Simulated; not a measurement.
# P2Sr2Bi2, LDA: a self-consistent calculation at fixed positions

Program: an electronic-structure code (development build), plane waves with its own PAW datasets. The cell is disordered. It was generated, and needn't be a real material.

## Input

Lengths are in Å, energies in eV and positions fractional. Keys for the starting density, mixing and convergence are left out.

```yaml
crystal:
  lattice:
    - [6.449062, -0.325116, 0.194103]
    - [-0.980487, 4.980161, 0.172677]
    - [-0.67345, 0.227695, 5.775781]
  atoms:
    - { symbol: P, position: [0.190941, 0.84341, 0.440613] }
    - { symbol: P, position: [0.738061, 0.269625, 0.910086] }
    - { symbol: Sr, position: [0.376466, 0.602361, 0.877075] }
    - { symbol: Sr, position: [0.610752, 0.227238, 0.404001] }
    - { symbol: Bi, position: [0.849866, 0.821004, 0.142002] }
    - { symbol: Bi, position: [0.122706, 0.33385, 0.365061] }
kpoints:
  mp_grid: { grid: [3, 4, 3], shift: [0.0, 0.5, 0.5] }
magnetization:
  spin_polarized: false
scf:
  occupations: { method: fermi_dirac, width: 0.0179 }
  lower_state_search: "off"
hamiltonian:
  pseudopotentials: { kind: paw }
  xc: lda
basis:
  ecutwfc: 420
```

## Result

- Free energy: -32513.1747 eV per cell, -5418.8625 eV per atom (its zero depends on the PAW datasets)
- Energy extrapolated to zero smearing: -32513.1709 eV per cell
- Valence electrons: 60
- k-points at the start of the run: 18
- Spin: not polarised

Electrons near each atom are the smooth valence density's integral over a sphere (radii in Å: P 1.39, Sr 1.40, Bi 1.40). The spheres may overlap, only waves up to 11 Å⁻¹ are summed, and the values aren't ionic charges.

| Atom | Electrons |
|---|---|
| P 1 | 4.50 |
| P 2 | 4.28 |
| Sr 3 | 8.02 |
| Sr 4 | 8.14 |
| Bi 5 | 12.92 |
| Bi 6 | 13.04 |

Long-wave Fourier components of the smooth valence density, as its integral over the cell times exp(-iG·r), in electrons:

| h k l | d, Å | Re | Im |
|---|---|---|---|
| 1 0 0 | 6.255 | 5.88 | 1.30 |
| 0 0 1 | 5.780 | -1.66 | -17.2 |
| 0 1 0 | 4.915 | -3.95 | -3.06 |
| 1 -1 0 | 4.399 | 4.32 | 7.34 |
| 1 0 -1 | 4.395 | -5.56 | 20.8 |
| 1 0 1 | 4.110 | 2.29 | -2.31 |
| 0 1 1 | 3.893 | -2.82 | 10.2 |
| 1 -1 -1 | 3.712 | 8.67 | 8.38 |
| 0 1 -1 | 3.611 | 3.17 | 17.4 |
| 1 1 0 | 3.487 | -0.23 | 10.3 |
| 1 -1 1 | 3.321 | 6.43 | -5.16 |
| 2 0 0 | 3.128 | -4.68 | -1.87 |
| 1 1 1 | 3.008 | 9.32 | 14.1 |
| 2 -1 0 | 2.974 | 18.4 | 4.77 |

This state isn't known to be the ground state.
